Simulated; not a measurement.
# N2CeSr, PBE: a self-consistent calculation at fixed positions

Program: an electronic-structure code (development build), plane waves with its own PAW datasets. The cell is strained, with displaced atoms. It was generated, and needn't be a real material.

## Input

Lengths are in Å, energies in eV and positions fractional. Keys for the starting density, mixing and convergence are left out.

```yaml
crystal:
  lattice:
    - [1.97338, 3.190059, -0.102699]
    - [-1.9213, 3.15999, -0.016894]
    - [-2.080477, 0.929185, 6.014002]
  atoms:
    - { symbol: "N", position: [0.190479, 0.523454, 0.716495] }
    - { symbol: "N", position: [0.740169, 0.477503, 0.295357] }
    - { symbol: Ce, position: [0.543122, 0.011123, 0.525079] }
    - { symbol: Sr, position: [0.973944, 0.027548, 0.976535] }
kpoints:
  mp_grid: { grid: [6, 6, 3], shift: [0.5, 0.0, 0.0] }
magnetization:
  spin_polarized: false
scf:
  occupations: { method: fermi_dirac }
  lower_state_search: "off"
hamiltonian:
  pseudopotentials: { kind: paw }
  xc: pbe
basis:
  ecutwfc: 420
```

## Result

- Free energy: -10891.7862 eV per cell, -2722.9465 eV per atom (its zero depends on the PAW datasets)
- Energy extrapolated to zero smearing: -10891.7838 eV per cell
- Valence electrons: 32
- k-points at the start of the run: 54
- Spin: not polarised

Electrons near each atom are the smooth valence density's integral over a sphere (radii in Å: N 1.02, Ce 1.40, Sr 1.40). The spheres may overlap, only waves up to 11 Å⁻¹ are summed, and the values aren't ionic charges.

| Atom | Electrons |
|---|---|
| N 1 | 4.79 |
| N 2 | 4.63 |
| Ce 3 | 9.44 |
| Sr 4 | 8.11 |

Long-wave Fourier components of the smooth valence density, as its integral over the cell times exp(-iG·r), in electrons:

| h k l | d, Å | Re | Im |
|---|---|---|---|
| 0 0 1 | 5.983 | -3.58 | 2.63 |
| 0 1 1 | 3.253 | 0.84 | 0.98 |
| 1 0 0 | 3.249 | 1.23 | 2.45 |
| 1 0 -1 | 3.191 | 2.86 | -2.39 |
| 1 1 0 | 3.145 | 0.21 | 1.67 |
| 0 1 0 | 3.075 | 2.38 | -1.14 |
| 0 0 2 | 2.992 | 2.60 | 0.37 |
| 1 1 1 | 2.957 | 1.86 | -2.73 |
| 0 1 2 | 2.681 | 13.4 | -1.36 |
| 1 1 -1 | 2.638 | 13.3 | 0.29 |
| 1 0 1 | 2.607 | 12.4 | 0.79 |
| 1 0 -2 | 2.520 | 2.24 | -0.01 |
| 0 1 -1 | 2.405 | 2.47 | -1.21 |
| 1 1 2 | 2.335 | 3.56 | 2.86 |

This state isn't known to be the ground state.
